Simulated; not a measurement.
# PrO3Co, a composed functional: a self-consistent calculation at fixed positions

Program: an electronic-structure code (development build), plane waves with its own PAW datasets. The cell is strained, with displaced atoms. It was generated, and needn't be a real material.

## Input

Lengths are in Å, energies in eV and positions fractional. Keys for the starting density, mixing and convergence are left out.

```yaml
crystal:
  lattice:
    - [3.835812, 0.015589, 0.037268]
    - [0.015589, 3.456579, -0.113568]
    - [0.037268, -0.113568, 3.674719]
  atoms:
    - { symbol: Pr, position: [0.005037, 0.016727, 0.009494] }
    - { symbol: O, position: [0.452005, 0.480518, 0.002326] }
    - { symbol: O, position: [0.968862, 0.559411, 0.5435] }
    - { symbol: O, position: [0.462714, 0.002714, 0.442647] }
    - { symbol: Co, position: [0.485771, 0.481061, 0.528085] }
kpoints:
  mp_grid: { grid: [5, 5, 5], shift: [0.0, 0.0, 0.0] }
magnetization:
  spin_polarized: false
scf:
  occupations: { method: tetrahedron }
  lower_state_search: "off"
hamiltonian:
  pseudopotentials: { kind: paw }
  xc:
    exchange: { pbe: { weight: 1.0, kappa: 1.172, mu: 0.2041 } }
    correlation: pbesol
basis:
  ecutwfc: 420
```

## Result

- Free energy: -13769.6464 eV per cell, -2753.9293 eV per atom (its zero depends on the PAW datasets)
- Valence electrons: 48
- k-points at the start of the run: 63
- Spin: not polarised

Electrons near each atom are the smooth valence density's integral over a sphere (radii in Å: Pr 1.40, O 0.95, Co 1.39). The spheres may overlap, only waves up to 11 Å⁻¹ are summed, and the values aren't ionic charges.

| Atom | Electrons |
|---|---|
| Pr 1 | 10.56 |
| O 2 | 5.82 |
| O 3 | 5.76 |
| O 4 | 5.89 |
| Co 5 | 19.04 |

Long-wave Fourier components of the smooth valence density, as the integral over the cell of the density times exp(-iG·r), in electrons:

| h k l | d, Å | Re | Im |
|---|---|---|---|
| 1 0 0 | 3.835 | -11.1 | -3.20 |
| 0 0 1 | 3.668 | -10.7 | 1.48 |
| 0 1 0 | 3.451 | -11.0 | -1.20 |
| 1 0 1 | 2.678 | 11.7 | -0.01 |
| 1 0 -1 | 2.624 | 12.3 | -0.47 |
| 0 1 -1 | 2.598 | 11.8 | 3.74 |
| 1 1 0 | 2.578 | 11.4 | 3.29 |
| 1 -1 0 | 2.553 | 12.4 | -2.49 |
| 0 1 1 | 2.437 | 10.6 | -5.33 |
| 1 -1 1 | 2.158 | 2.26 | 5.64 |
| 1 1 -1 | 2.144 | 3.13 | -2.80 |
| 1 1 1 | 2.076 | 1.19 | 0.82 |
| 1 -1 -1 | 2.038 | 1.10 | 1.51 |
| 2 0 0 | 1.918 | 18.7 | 5.49 |

This state isn't known to be the ground state. Spin polarisation was switched off, and a magnetic state may lie much lower.
